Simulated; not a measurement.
# Ni4Th2, PBE: a self-consistent calculation at fixed positions

Program: an electronic-structure code (development build), plane waves with its own PAW datasets. The cell is a known structure type with other elements put in, then strained and with its atoms displaced. It was generated, and needn't be a real material.

## Input

Lengths are in Å, energies in eV and positions fractional. Keys for the starting density, mixing and convergence are left out.

```yaml
crystal:
  lattice:
    - [-0.005514, 3.648089, 3.671716]
    - [3.678115, -0.008225, 3.674426]
    - [3.674792, 3.647476, -0.004902]
  atoms:
    - { symbol: Ni, position: [0.627905, 0.627043, 0.628387] }
    - { symbol: Ni, position: [0.123599, 0.623167, 0.622887] }
    - { symbol: Ni, position: [0.637799, 0.635007, 0.110843] }
    - { symbol: Ni, position: [0.632694, 0.123413, 0.625139] }
    - { symbol: Th, position: [0.012998, 0.987286, 0.99591] }
    - { symbol: Th, position: [0.25312, 0.256386, 0.2557] }
kpoints:
  mp_grid: { grid: [4, 4, 4], shift: [0.5, 0.0, 0.0] }
magnetization:
  spin_polarized: false
scf:
  occupations: { method: fermi_dirac }
  lower_state_search: "off"
hamiltonian:
  pseudopotentials: { kind: paw }
  xc: pbe
basis:
  ecutwfc: 420
```

## Result

- Free energy: -49828.3802 eV per cell, -8304.7300 eV per atom (its zero depends on the PAW datasets)
- Energy extrapolated to zero smearing: -49828.2813 eV per cell
- Valence electrons: 96
- k-points at the start of the run: 32
- Spin: not polarised

Electrons near each atom are the smooth valence density's integral over a sphere (radii in Å: Ni 1.38, Th 1.40). The spheres may overlap, only waves up to 11 Å⁻¹ are summed, and the values aren't ionic charges.

| Atom | Electrons |
|---|---|
| Ni 1 | 17.76 |
| Ni 2 | 17.75 |
| Ni 3 | 17.75 |
| Ni 4 | 17.74 |
| Th 5 | 8.81 |
| Th 6 | 8.81 |

Long-wave Fourier components of the smooth valence density, as the integral over the cell of the density times exp(-iG·r), in electrons:

| h k l | d, Å | Re | Im |
|---|---|---|---|
| 0 1 0 | 4.242 | -14.8 | 16.7 |
| 1 0 0 | 4.238 | -13.8 | 16.5 |
| 0 0 1 | 4.237 | -14.6 | 16.7 |
| 1 1 1 | 4.229 | -14.8 | -15.1 |
| 0 1 1 | 3.679 | -0.67 | 1.04 |
| 1 1 0 | 3.675 | -2.30 | 0.47 |
| 1 0 1 | 3.652 | -1.76 | 0.02 |
| 1 0 -1 | 2.601 | 5.51 | 1.38 |
| 1 2 1 | 2.599 | 5.25 | 0.20 |
| 1 -1 0 | 2.595 | 5.30 | 0.11 |
| 0 1 -1 | 2.593 | 5.45 | 1.99 |
| 1 1 2 | 2.589 | 5.30 | 0.37 |
| 2 1 1 | 2.588 | 5.18 | -2.90 |
| 0 2 1 | 2.219 | 17.4 | 18.3 |

This state isn't known to be the ground state. Spin polarisation was switched off, and a magnetic state may lie much lower.
